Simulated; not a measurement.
# LaBAl2Ru2, PBE: a self-consistent calculation at fixed positions

Program: an electronic-structure code (development build), plane waves with its own PAW datasets. The cell matches entry 4315144 of the Crystallography Open Database, at 0.986 times its volume per atom.

## Input

Lengths are in Å, energies in eV and positions fractional. Keys for the starting density, mixing and convergence are left out.

```yaml
crystal:
  lattice:
    - [4.19061582, 0.0, 0.0]
    - [0.0, 4.19061582, 0.0]
    - [0.0, 0.0, 5.63456438]
  atoms:
    - { symbol: La, position: [0.0, 0.0, 0.5] }
    - { symbol: B, position: [0.0, 0.0, 0.0] }
    - { symbol: Al, position: [0.5, 0.5, 0.2537] }
    - { symbol: Al, position: [0.5, 0.5, 0.7463] }
    - { symbol: Ru, position: [0.0, 0.5, 0.0] }
    - { symbol: Ru, position: [0.5, 0.0, 0.0] }
kpoints:
  mp_grid: { grid: [4, 4, 3], shift: [0.5, 0.5, 0.5] }
magnetization:
  spin_polarized: false
scf:
  occupations: { method: gaussian, width: 0.0407 }
hamiltonian:
  pseudopotentials: { kind: paw }
  xc: pbe
basis:
  ecutwfc: 420
```

## Result

- Free energy: -19242.1162 eV per cell, -3207.0194 eV per atom (its zero depends on the PAW datasets)
- Energy extrapolated to zero smearing: -19242.1130 eV per cell
- Valence electrons: 52
- k-points at the start of the run: 6
- Spin: not polarised

Electrons near each atom are the smooth valence density's integral over a sphere (radii in Å: La 1.40, B 1.15, Al 1.40, Ru 1.40). The spheres may overlap, only waves up to 11 Å⁻¹ are summed, and the values aren't ionic charges.

| Atom | Electrons |
|---|---|
| La 1 | 8.25 |
| B 2 | 3.17 |
| Al 3 | 2.44 |
| Al 4 | 2.44 |
| Ru 5 | 15.51 |
| Ru 6 | 15.51 |

Long-wave Fourier components of the smooth valence density, as its integral over the cell times exp(-iG·r), in electrons:

| h k l | d, Å | Re | Im |
|---|---|---|---|
| 0 0 1 | 5.635 | 21.9 | 0.00 |
| 0 1 0 | 4.191 | 5.64 | 0.00 |
| 1 0 0 | 4.191 | 5.64 | 0.00 |
| 0 1 1 | 3.363 | -3.16 | 0.00 |
| 0 1 -1 | 3.363 | -3.16 | 0.00 |
| 1 0 1 | 3.363 | -3.16 | 0.00 |
| 1 0 -1 | 3.363 | -3.16 | 0.00 |
| 1 1 0 | 2.963 | -12.9 | 0.00 |
| 1 -1 0 | 2.963 | -12.9 | 0.00 |
| 0 0 2 | 2.817 | 22.0 | 0.00 |
| 1 1 1 | 2.623 | -18.8 | 0.00 |
| 1 1 -1 | 2.623 | -18.8 | 0.00 |
| 1 -1 1 | 2.623 | -18.8 | 0.00 |
| 1 -1 -1 | 2.623 | -18.8 | 0.00 |

This state isn't known to be the ground state.
